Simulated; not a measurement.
# Ca2Sn2Si2O10, a composed functional: a self-consistent calculation at fixed positions

Program: an electronic-structure code (development build), plane waves with its own PAW datasets. The cell matches entry 9006653 of the Crystallography Open Database, at 0.991 times its volume per atom.

## Input

Lengths are in Å, energies in eV and positions fractional. Keys for the starting density, mixing and convergence are left out.

```yaml
crystal:
  lattice:
    - [-7.14509468, 0.0, 0.0]
    - [-1.32167301, -4.43851367, 3.05566964]
    - [-1.32167301, 4.43851367, 3.05566964]
  atoms:
    - { symbol: Ca, position: [0.75, 0.83696, 0.16304] }
    - { symbol: Ca, position: [0.25, 0.16304, 0.83696] }
    - { symbol: Sn, position: [0.5, 0.5, 0.5] }
    - { symbol: Sn, position: [0.0, 0.5, 0.5] }
    - { symbol: Si, position: [0.25, 0.81847, 0.18153] }
    - { symbol: Si, position: [0.75, 0.18153, 0.81847] }
    - { symbol: O, position: [0.25, 0.4139, 0.5861] }
    - { symbol: O, position: [0.75, 0.5861, 0.4139] }
    - { symbol: O, position: [0.0878, 0.107, 0.2434] }
    - { symbol: O, position: [0.4122, 0.7566, 0.893] }
    - { symbol: O, position: [0.9122, 0.893, 0.7566] }
    - { symbol: O, position: [0.5878, 0.2434, 0.107] }
    - { symbol: O, position: [0.6284, 0.17849, 0.60271] }
    - { symbol: O, position: [0.8716, 0.39729, 0.82151] }
    - { symbol: O, position: [0.3716, 0.82151, 0.39729] }
    - { symbol: O, position: [0.1284, 0.60271, 0.17849] }
kpoints:
  mp_grid: { grid: [3, 4, 4], shift: [0.0, 0.5, 0.5] }
magnetization:
  spin_polarized: false
scf:
  occupations: { method: fermi_dirac }
  lower_state_search: "off"
hamiltonian:
  pseudopotentials: { kind: paw }
  xc: { exchange: r2scan, correlation: pbe }
basis:
  ecutwfc: 500
```

## Result

- Free energy: -22703.4440 eV per cell, -1418.9652 eV per atom (its zero depends on the PAW datasets)
- Energy extrapolated to zero smearing: -22703.4440 eV per cell
- Valence electrons: 116
- k-points at the start of the run: 16
- Spin: not polarised

Electrons near each atom are the smooth valence density's integral over a sphere (radii in Å: Ca 1.40, Sn 1.40, Si 1.40, O 0.95). The spheres may overlap, only waves up to 11 Å⁻¹ are summed, and the values aren't ionic charges.

| Atom | Electrons |
|---|---|
| Ca 1 | 8.49 |
| Ca 2 | 8.49 |
| Sn 3 | 12.81 |
| Sn 4 | 12.81 |
| Si 5 | 7.21 |
| Si 6 | 7.21 |
| O 7 | 5.89 |
| O 8 | 5.89 |
| O 9 | 5.91 |
| O 10 | 5.91 |
| O 11 | 5.91 |
| O 12 | 5.91 |
| O 13 | 5.91 |
| O 14 | 5.91 |
| O 15 | 5.91 |
| O 16 | 5.91 |

Long-wave Fourier components of the smooth valence density, as its integral over the cell times exp(-iG·r), in electrons:

| h k l | d, Å | Re | Im |
|---|---|---|---|
| 0 0 1 | 5.034 | -16.4 | 0.00 |
| 0 1 0 | 5.034 | -16.4 | 0.00 |
| 1 1 0 | 4.828 | -3.01 | 0.00 |
| 1 0 1 | 4.828 | 3.01 | 0.00 |
| 0 1 -1 | 4.439 | 11.5 | 0.00 |
| 1 1 -1 | 3.676 | 1.04 | 0.00 |
| 1 -1 1 | 3.676 | -1.04 | 0.00 |
| 1 0 -1 | 3.481 | 1.40 | 0.00 |
| 1 -1 0 | 3.481 | -1.40 | 0.00 |
| 2 1 0 | 3.282 | -29.1 | 0.00 |
| 2 0 1 | 3.282 | -29.1 | 0.00 |
| 2 0 0 | 3.279 | 0.88 | 0.00 |
| 0 1 1 | 3.056 | 31.5 | 0.00 |
| 2 1 1 | 2.876 | -6.26 | 0.00 |

This state isn't known to be the ground state.
